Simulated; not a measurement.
# B, r2SCAN: a self-consistent calculation at fixed positions

Program: an electronic-structure code (development build), plane waves with its own PAW datasets. The system is an isolated atom, molecule or cluster in a periodic box.

## Input

Lengths are in Å, energies in eV and positions fractional. Keys for the starting density, mixing and convergence are left out.

```yaml
crystal:
  lattice:
    - [9.712537, 0.0, 0.0]
    - [0.0, 9.56243, 0.0]
    - [0.0, 0.0, 8.876157]
  atoms:
    - { symbol: B, position: [0.507506, 0.079279, 0.545446] }
kpoints:
  mp_grid: { grid: [1, 1, 1], shift: [0.0, 0.0, 0.0] }
magnetization:
  spin_polarized: false
scf:
  occupations: { method: fermi_dirac }
  lower_state_search: "off"
hamiltonian:
  pseudopotentials: { kind: paw }
  xc: r2scan
basis:
  ecutwfc: 500
```

## Result

- Free energy: -149.7961 eV per cell, -149.7961 eV per atom (its zero depends on the PAW datasets)
- Energy extrapolated to zero smearing: -149.6609 eV per cell
- Valence electrons: 3
- k-points at the start of the run: 1
- Spin: not polarised

Electrons near each atom are the smooth valence density's integral over a sphere (radii in Å: B 1.15). The spheres may overlap, only waves up to 11 Å⁻¹ are summed, and the values aren't ionic charges.

| Atom | Electrons |
|---|---|
| B 1 | 1.86 |

Long-wave Fourier components of the smooth valence density, as its integral over the cell times exp(-iG·r), in electrons:

| h k l | d, Å | Re | Im |
|---|---|---|---|
| 1 0 0 | 9.713 | -2.70 | 0.13 |
| 0 1 0 | 9.562 | 2.37 | -1.29 |
| 0 0 1 | 8.876 | -2.55 | 0.75 |
| 1 1 0 | 6.814 | -2.09 | 1.27 |
| 1 -1 0 | 6.814 | -2.20 | -1.06 |
| 1 0 1 | 6.552 | 2.27 | -0.79 |
| 1 0 -1 | 6.552 | 2.34 | 0.57 |
| 0 1 1 | 6.505 | -1.70 | 1.69 |
| 0 1 -1 | 6.505 | -2.34 | 0.51 |
| 1 1 1 | 5.405 | 1.47 | -1.61 |
| 1 1 -1 | 5.405 | 2.11 | -0.56 |
| 1 -1 1 | 5.405 | 2.15 | 0.36 |
| 1 -1 -1 | 5.405 | 1.61 | 1.46 |
| 2 0 0 | 4.856 | 2.01 | -0.19 |

This state isn't known to be the ground state.
